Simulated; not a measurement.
# TbO2, PBE +U: a self-consistent calculation at fixed positions

Program: an electronic-structure code (development build), plane waves with its own PAW datasets. The cell is a known structure type with other elements put in, at an estimated volume. It was generated, and needn't be a real material.

## Input

Lengths are in Å, energies in eV and positions fractional. Keys for the starting density, mixing and convergence are left out.

```yaml
crystal:
  lattice:
    - [0.0, 2.53439427, 2.53439427]
    - [2.53439427, 0.0, 2.53439427]
    - [2.53439427, 2.53439427, 0.0]
  atoms:
    - { symbol: Tb, position: [0.0, 0.0, 0.0], spin: 7.0 }
    - { symbol: O, position: [0.25, 0.25, 0.25] }
    - { symbol: O, position: [0.75, 0.75, 0.75] }
kpoints:
  mp_grid: { grid: [6, 6, 6], shift: [0.0, 0.0, 0.0] }
magnetization:
  spin_polarized: true
scf:
  occupations: { method: fermi_dirac }
hamiltonian:
  pseudopotentials: { kind: paw }
  xc: pbe
  hubbard:
    projectors: all-electron-ortho-atomic
    sites: [{ species: Tb, l: f, u_eff: 2.82 }]
basis:
  ecutwfc: 420
```

## Result

- Free energy: -11081.3680 eV per cell, -3693.7893 eV per atom (its zero depends on the PAW datasets)
- Energy extrapolated to zero smearing: -11081.3650 eV per cell
- Valence electrons: 31
- k-points at the start of the run: 16
- Spin: collinear
- Total spin moment of the cell: about 7.0 μB

Electrons near each atom are the smooth valence density's integral over a sphere (radii in Å: Tb 1.40, O 0.95). The spheres may overlap, only waves up to 11 Å⁻¹ are summed, and the values aren't ionic charges. The spin moments are the program's own, from other spheres that don't overlap.

| Atom | Electrons | Spin moment, μB |
|---|---|---|
| Tb 1 | 17.19 | 6.38 |
| O 2 | 5.81 | 0.24 |
| O 3 | 5.81 | 0.24 |

Eigenvalues of the Hubbard occupation matrices (spin up; spin down):

- Tb 1 4f: 1.00 1.00 1.00 1.00 1.00 1.00 1.00; 0.04 0.04 0.04 0.10 0.10 0.10 0.25

Long-wave Fourier components of the smooth valence density, as its integral over the cell times exp(-iG·r), in electrons:

| h k l | d, Å | Re | Im |
|---|---|---|---|
| 0 0 1 | 2.926 | 11.2 | 0.00 |
| 0 1 0 | 2.926 | 11.2 | 0.00 |
| 1 0 0 | 2.926 | 11.2 | 0.00 |
| 1 1 1 | 2.926 | 11.2 | 0.00 |
| 0 1 1 | 2.534 | 1.79 | 0.00 |
| 1 0 1 | 2.534 | 1.79 | 0.00 |
| 1 1 0 | 2.534 | 1.79 | 0.00 |
| 0 1 -1 | 1.792 | 11.5 | 0.00 |
| 1 0 -1 | 1.792 | 11.5 | 0.00 |
| 1 1 2 | 1.792 | 11.5 | 0.00 |
| 1 2 1 | 1.792 | 11.5 | 0.00 |
| 1 -1 0 | 1.792 | 11.5 | 0.00 |
| 2 1 1 | 1.792 | 11.5 | 0.00 |
| 0 1 2 | 1.528 | 4.64 | 0.00 |

This state isn't known to be the ground state. An open f shell has many self-consistent states, and a run often ends in a higher one.
